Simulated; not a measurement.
# Hg4Br4S4Cu4, PBE: a self-consistent calculation at fixed positions

Program: an electronic-structure code (development build), plane waves with its own PAW datasets. The cell is strained, with displaced atoms. It was generated, and needn't be a real material.

## Input

Lengths are in Å, energies in eV and positions fractional. Keys for the starting density, mixing and convergence are left out.

```yaml
crystal:
  lattice:
    - [10.093639, 0.009977, -0.036555]
    - [0.009154, 9.242125, 0.010351]
    - [-0.015113, 0.004664, 4.196151]
  atoms:
    - { symbol: Hg, position: [0.259748, 0.242355, 0.518555] }
    - { symbol: Hg, position: [0.753941, 0.791553, 0.488253] }
    - { symbol: Br, position: [0.231213, 0.933075, 0.059628] }
    - { symbol: Br, position: [0.769785, 0.040135, 0.973695] }
    - { symbol: Hg, position: [0.50599, 0.483785, 0.558488] }
    - { symbol: Hg, position: [0.996498, 0.525858, 0.517881] }
    - { symbol: S, position: [0.519686, 0.249176, 0.51834] }
    - { symbol: S, position: [0.498874, 0.728975, 0.511209] }
    - { symbol: S, position: [0.974927, 0.779648, 0.433466] }
    - { symbol: S, position: [0.019623, 0.228557, 0.451496] }
    - { symbol: Br, position: [0.226891, 0.575852, 0.952728] }
    - { symbol: Br, position: [0.738916, 0.484129, 0.98792] }
    - { symbol: Cu, position: [0.549645, 0.215492, 0.02998] }
    - { symbol: Cu, position: [0.396078, 0.776268, 0.01614] }
    - { symbol: Cu, position: [0.076827, 0.78923, 0.016203] }
    - { symbol: Cu, position: [0.913516, 0.205029, 0.962074] }
kpoints:
  mp_grid: { grid: [2, 2, 4], shift: [0.5, 0.0, 0.5] }
magnetization:
  spin_polarized: false
scf:
  occupations: { method: fermi_dirac }
  lower_state_search: "off"
hamiltonian:
  pseudopotentials: { kind: paw }
  xc: pbe
basis:
  ecutwfc: 420
```

## Result

- Free energy: -96496.4919 eV per cell, -6031.0307 eV per atom (its zero depends on the PAW datasets)
- Energy extrapolated to zero smearing: -96496.4832 eV per cell
- Valence electrons: 208
- k-points at the start of the run: 8
- Spin: not polarised

Electrons near each atom are the smooth valence density's integral over a sphere (radii in Å: Hg 1.40, Br 1.40, S 1.32, Cu 1.40). The spheres may overlap, only waves up to 11 Å⁻¹ are summed, and the values aren't ionic charges.

| Atom | Electrons |
|---|---|
| Hg 1 | 18.49 |
| Hg 2 | 18.62 |
| Br 3 | 6.48 |
| Br 4 | 6.27 |
| Hg 5 | 18.86 |
| Hg 6 | 18.50 |
| S 7 | 5.73 |
| S 8 | 5.42 |
| S 9 | 5.69 |
| S 10 | 5.26 |
| Br 11 | 6.12 |
| Br 12 | 6.04 |
| Cu 13 | 18.68 |
| Cu 14 | 18.68 |
| Cu 15 | 19.16 |
| Cu 16 | 18.70 |

Long-wave Fourier components of the smooth valence density, as its integral over the cell times exp(-iG·r), in electrons:

| h k l | d, Å | Re | Im |
|---|---|---|---|
| 1 0 0 | 10.093 | 1.26 | -2.51 |
| 0 1 0 | 9.242 | -14.0 | 4.16 |
| 1 1 0 | 6.823 | 9.72 | 12.2 |
| 1 -1 0 | 6.809 | 1.47 | -7.61 |
| 2 0 0 | 5.047 | 33.3 | 7.06 |
| 0 2 0 | 4.621 | -60.1 | -0.51 |
| 2 1 0 | 4.433 | -26.2 | -3.87 |
| 2 -1 0 | 4.426 | -28.0 | 12.2 |
| 1 2 0 | 4.205 | 8.23 | 4.33 |
| 1 -2 0 | 4.199 | -1.72 | 14.5 |
| 0 0 1 | 4.196 | 6.32 | 4.07 |
| 1 0 -1 | 3.885 | 2.60 | -4.12 |
| 1 0 1 | 3.865 | -0.28 | -6.16 |
| 0 1 1 | 3.824 | 44.6 | -7.36 |

This state isn't known to be the ground state.
